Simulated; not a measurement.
# IrHfIn2, r2SCAN: a self-consistent calculation at fixed positions

Program: an electronic-structure code (development build), plane waves with its own PAW datasets. The cell is a known structure type with other elements put in, then strained and with its atoms displaced. It was generated, and needn't be a real material.

## Input

Lengths are in Å, energies in eV and positions fractional. Keys for the starting density, mixing and convergence are left out.

```yaml
crystal:
  lattice:
    - [-0.017159, 3.442368, 3.436315]
    - [3.427925, -0.000251, 3.419406]
    - [3.42063, 3.418165, 0.007044]
  atoms:
    - { symbol: Ir, position: [0.004593, 0.990747, 0.005976] }
    - { symbol: Hf, position: [0.503374, 0.481693, 0.489163] }
    - { symbol: In, position: [0.268115, 0.242405, 0.24839] }
    - { symbol: In, position: [0.739846, 0.755438, 0.74488] }
kpoints:
  mp_grid: { grid: [5, 5, 5], shift: [0.5, 0.0, 0.0] }
magnetization:
  spin_polarized: false
scf:
  occupations: { method: fermi_dirac }
  lower_state_search: "off"
hamiltonian:
  pseudopotentials: { kind: paw }
  xc: r2scan
basis:
  ecutwfc: 500
```

## Result

- Free energy: -38905.4106 eV per cell, -9726.3526 eV per atom (its zero depends on the PAW datasets)
- Energy extrapolated to zero smearing: -38905.3481 eV per cell
- Valence electrons: 69
- k-points at the start of the run: 63
- Spin: not polarised

Electrons near each atom are the smooth valence density's integral over a sphere (radii in Å: Ir 1.40, Hf 1.40, In 1.40). The spheres may overlap, only waves up to 11 Å⁻¹ are summed, and the values aren't ionic charges.

| Atom | Electrons |
|---|---|
| Ir 1 | 15.77 |
| Hf 2 | 23.87 |
| In 3 | 11.61 |
| In 4 | 11.61 |

Long-wave Fourier components of the smooth valence density, as its integral over the cell times exp(-iG·r), in electrons:

| h k l | d, Å | Re | Im |
|---|---|---|---|
| 1 0 0 | 3.982 | -9.34 | 0.11 |
| 0 1 0 | 3.956 | -6.81 | -1.60 |
| 1 1 1 | 3.956 | -6.32 | -3.38 |
| 0 0 1 | 3.945 | -7.84 | -1.86 |
| 0 1 1 | 3.433 | 12.9 | 3.21 |
| 1 0 1 | 3.430 | 13.2 | 0.21 |
| 1 1 0 | 3.424 | 13.1 | 2.41 |
| 1 -1 0 | 2.435 | 34.5 | -3.07 |
| 2 1 1 | 2.432 | 34.4 | 1.51 |
| 1 0 -1 | 2.428 | 34.6 | -1.81 |
| 1 2 1 | 2.421 | 33.9 | 4.50 |
| 1 1 2 | 2.418 | 34.0 | 3.27 |
| 0 1 -1 | 2.415 | 34.3 | 1.25 |
| 2 0 1 | 2.077 | -4.82 | -0.95 |

This state isn't known to be the ground state.
